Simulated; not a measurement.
# Se4Pd2O10, PBE: a self-consistent calculation at fixed positions

Program: an electronic-structure code (development build), plane waves with its own PAW datasets. The cell is disordered. It was generated, and needn't be a real material.

## Input

Lengths are in Å, energies in eV and positions fractional. Keys for the starting density, mixing and convergence are left out.

```yaml
crystal:
  lattice:
    - [6.365606, 0.991567, 0.019812]
    - [0.794813, 6.736536, 0.812436]
    - [-0.498516, -0.567264, 5.599571]
  atoms:
    - { symbol: Se, position: [0.568158, 0.83894, 0.887589] }
    - { symbol: Se, position: [0.2281, 0.123705, 0.600077] }
    - { symbol: Se, position: [0.274268, 0.154978, 0.107578] }
    - { symbol: Se, position: [0.501493, 0.521223, 0.328725] }
    - { symbol: Pd, position: [0.955917, 0.508876, 0.78235] }
    - { symbol: Pd, position: [0.5239, 0.373722, 0.830873] }
    - { symbol: O, position: [0.886414, 0.173215, 0.070208] }
    - { symbol: O, position: [0.70655, 0.011163, 0.228867] }
    - { symbol: O, position: [0.916313, 0.030466, 0.747104] }
    - { symbol: O, position: [0.128573, 0.508622, 0.222136] }
    - { symbol: O, position: [0.806389, 0.642853, 0.223143] }
    - { symbol: O, position: [0.893026, 0.339649, 0.375697] }
    - { symbol: O, position: [0.622365, 0.819621, 0.462715] }
    - { symbol: O, position: [0.205684, 0.771109, 0.536824] }
    - { symbol: O, position: [0.944994, 0.833644, 0.038707] }
    - { symbol: O, position: [0.239909, 0.717564, 0.903538] }
kpoints:
  mp_grid: { grid: [3, 3, 3], shift: [0.5, 0.0, 0.5] }
magnetization:
  spin_polarized: false
scf:
  occupations: { method: cold, width: 0.0624 }
  lower_state_search: "off"
hamiltonian:
  pseudopotentials: { kind: paw }
  xc: pbe
basis:
  ecutwfc: 420
```

## Result

- Free energy: -41451.3114 eV per cell, -2590.7070 eV per atom (its zero depends on the PAW datasets)
- Energy extrapolated to zero smearing: -41451.3125 eV per cell
- Valence electrons: 160
- k-points at the start of the run: 14
- Spin: not polarised

Electrons near each atom are the smooth valence density's integral over a sphere (radii in Å: Se 1.40, Pd 1.40, O 0.95). The spheres may overlap, only waves up to 11 Å⁻¹ are summed, and the values aren't ionic charges.

| Atom | Electrons |
|---|---|
| Se 1 | 14.45 |
| Se 2 | 14.49 |
| Se 3 | 14.51 |
| Se 4 | 14.39 |
| Pd 5 | 16.73 |
| Pd 6 | 16.79 |
| O 7 | 5.18 |
| O 8 | 5.18 |
| O 9 | 5.18 |
| O 10 | 5.24 |
| O 11 | 5.21 |
| O 12 | 5.23 |
| O 13 | 5.23 |
| O 14 | 5.19 |
| O 15 | 5.16 |
| O 16 | 5.20 |

Long-wave Fourier components of the smooth valence density, as its integral over the cell times exp(-iG·r), in electrons:

| h k l | d, Å | Re | Im |
|---|---|---|---|
| 0 1 0 | 6.579 | -9.40 | -4.08 |
| 1 0 0 | 6.174 | -7.01 | -4.11 |
| 0 0 1 | 5.618 | 16.9 | 10.1 |
| 1 1 0 | 5.265 | -13.6 | -12.7 |
| 1 0 -1 | 4.393 | -4.30 | 3.07 |
| 0 1 1 | 4.352 | 2.88 | 1.32 |
| 0 1 -1 | 4.197 | 4.40 | -1.04 |
| 1 -1 0 | 3.997 | 15.8 | -4.11 |
| 1 1 -1 | 3.964 | -9.20 | 15.0 |
| 1 0 1 | 3.952 | 1.31 | 9.36 |
| 1 1 1 | 3.730 | -4.81 | 9.71 |
| 1 -1 -1 | 3.406 | -12.0 | 11.5 |
| 1 2 0 | 3.295 | -20.0 | -10.9 |
| 0 2 0 | 3.290 | 8.08 | -3.61 |

This state isn't known to be the ground state.
